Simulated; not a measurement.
# Sb4O8Ba2Y2Ag2Te6, PBE: a self-consistent calculation at fixed positions

Program: an electronic-structure code (development build), plane waves with its own PAW datasets. The cell is a stack of two films. It was generated, and needn't be a real material.

## Input

Lengths are in Å, energies in eV and positions fractional. Keys for the starting density, mixing and convergence are left out.

```yaml
crystal:
  lattice:
    - [7.854136, 0.000954, -0.145354]
    - [0.896031, 11.331284, -0.035349]
    - [-0.151981, -0.013637, 8.120815]
  atoms:
    - { symbol: Sb, position: [0.77731, 0.202301, 0.154583] }
    - { symbol: Sb, position: [0.50305, 0.009699, 0.050083] }
    - { symbol: Sb, position: [0.562142, 0.706795, 0.262763] }
    - { symbol: Sb, position: [0.895079, 0.489042, 0.318869] }
    - { symbol: O, position: [0.796051, 0.62995, 0.154045] }
    - { symbol: O, position: [0.481087, 0.587372, 0.074894] }
    - { symbol: O, position: [0.4548, 0.010016, 0.311051] }
    - { symbol: O, position: [0.010147, 0.188641, 0.278537] }
    - { symbol: O, position: [0.75567, 0.018656, 0.174695] }
    - { symbol: O, position: [0.520983, 0.19771, 0.046833] }
    - { symbol: O, position: [0.74006, 0.390421, 0.169662] }
    - { symbol: O, position: [0.554569, 0.840512, 0.038355] }
    - { symbol: Ba, position: [0.631144, 0.382718, 0.514183] }
    - { symbol: Ba, position: [0.737972, 0.885255, 0.773962] }
    - { symbol: "Y", position: [0.181173, 0.642304, 0.640382] }
    - { symbol: "Y", position: [0.188884, 0.137582, 0.649296] }
    - { symbol: Ag, position: [0.334853, 0.381091, 0.89789] }
    - { symbol: Ag, position: [0.215124, 0.888056, 0.91777] }
    - { symbol: Te, position: [0.532559, 0.591282, 0.848006] }
    - { symbol: Te, position: [0.848293, 0.082048, 0.448365] }
    - { symbol: Te, position: [0.850762, 0.680481, 0.454128] }
    - { symbol: Te, position: [0.533324, 0.178793, 0.848841] }
    - { symbol: Te, position: [0.050487, 0.382543, 0.683238] }
    - { symbol: Te, position: [0.339956, 0.881021, 0.599868] }
kpoints:
  mp_grid: { grid: [3, 2, 3], shift: [0.0, 0.0, 0.5] }
magnetization:
  spin_polarized: false
scf:
  occupations: { method: gaussian, width: 0.0106 }
  lower_state_search: "off"
hamiltonian:
  pseudopotentials: { kind: paw }
  xc: pbe
basis:
  ecutwfc: 420
```

## Result

- Free energy: -107120.0514 eV per cell, -4463.3355 eV per atom (its zero depends on the PAW datasets)
- Energy extrapolated to zero smearing: -107120.0514 eV per cell
- Valence electrons: 284
- k-points at the start of the run: 10
- Spin: not polarised

Electrons near each atom are the smooth valence density's integral over a sphere (radii in Å: Sb 1.40, O 0.95, Ba 1.40, Y 1.40, Ag 1.40, Te 1.40). The spheres may overlap, only waves up to 11 Å⁻¹ are summed, and the values aren't ionic charges.

| Atom | Electrons |
|---|---|
| Sb 1 | 13.28 |
| Sb 2 | 13.49 |
| Sb 3 | 12.96 |
| Sb 4 | 13.36 |
| O 5 | 5.56 |
| O 6 | 5.67 |
| O 7 | 5.41 |
| O 8 | 5.51 |
| O 9 | 5.58 |
| O 10 | 6.09 |
| O 11 | 5.59 |
| O 12 | 5.64 |
| Ba 13 | 7.38 |
| Ba 14 | 7.35 |
| Y 15 | 8.74 |
| Y 16 | 8.71 |
| Ag 17 | 17.96 |
| Ag 18 | 17.91 |
| Te 19 | 14.26 |
| Te 20 | 14.03 |
| Te 21 | 14.40 |
| Te 22 | 15.32 |
| Te 23 | 14.18 |
| Te 24 | 14.11 |

Long-wave Fourier components of the smooth valence density, as its integral over the cell times exp(-iG·r), in electrons:

| h k l | d, Å | Re | Im |
|---|---|---|---|
| 0 1 0 | 11.331 | 7.22 | -4.81 |
| 0 0 1 | 8.117 | 18.0 | 7.12 |
| 1 0 0 | 7.826 | -37.3 | 21.2 |
| 1 1 0 | 6.691 | -8.77 | -23.4 |
| 0 1 -1 | 6.609 | 8.98 | -9.19 |
| 0 1 1 | 6.588 | 12.7 | -14.1 |
| 1 -1 0 | 6.214 | -25.4 | 3.35 |
| 1 0 -1 | 5.740 | -129 | -2.89 |
| 0 2 0 | 5.666 | 7.73 | -9.52 |
| 1 0 1 | 5.533 | 8.45 | -22.0 |
| 1 1 -1 | 5.250 | 30.3 | 17.1 |
| 1 1 1 | 5.080 | -13.1 | 20.0 |
| 1 -1 -1 | 5.001 | -3.64 | -16.2 |
| 1 -1 1 | 4.870 | 9.27 | 11.6 |

This state isn't known to be the ground state.
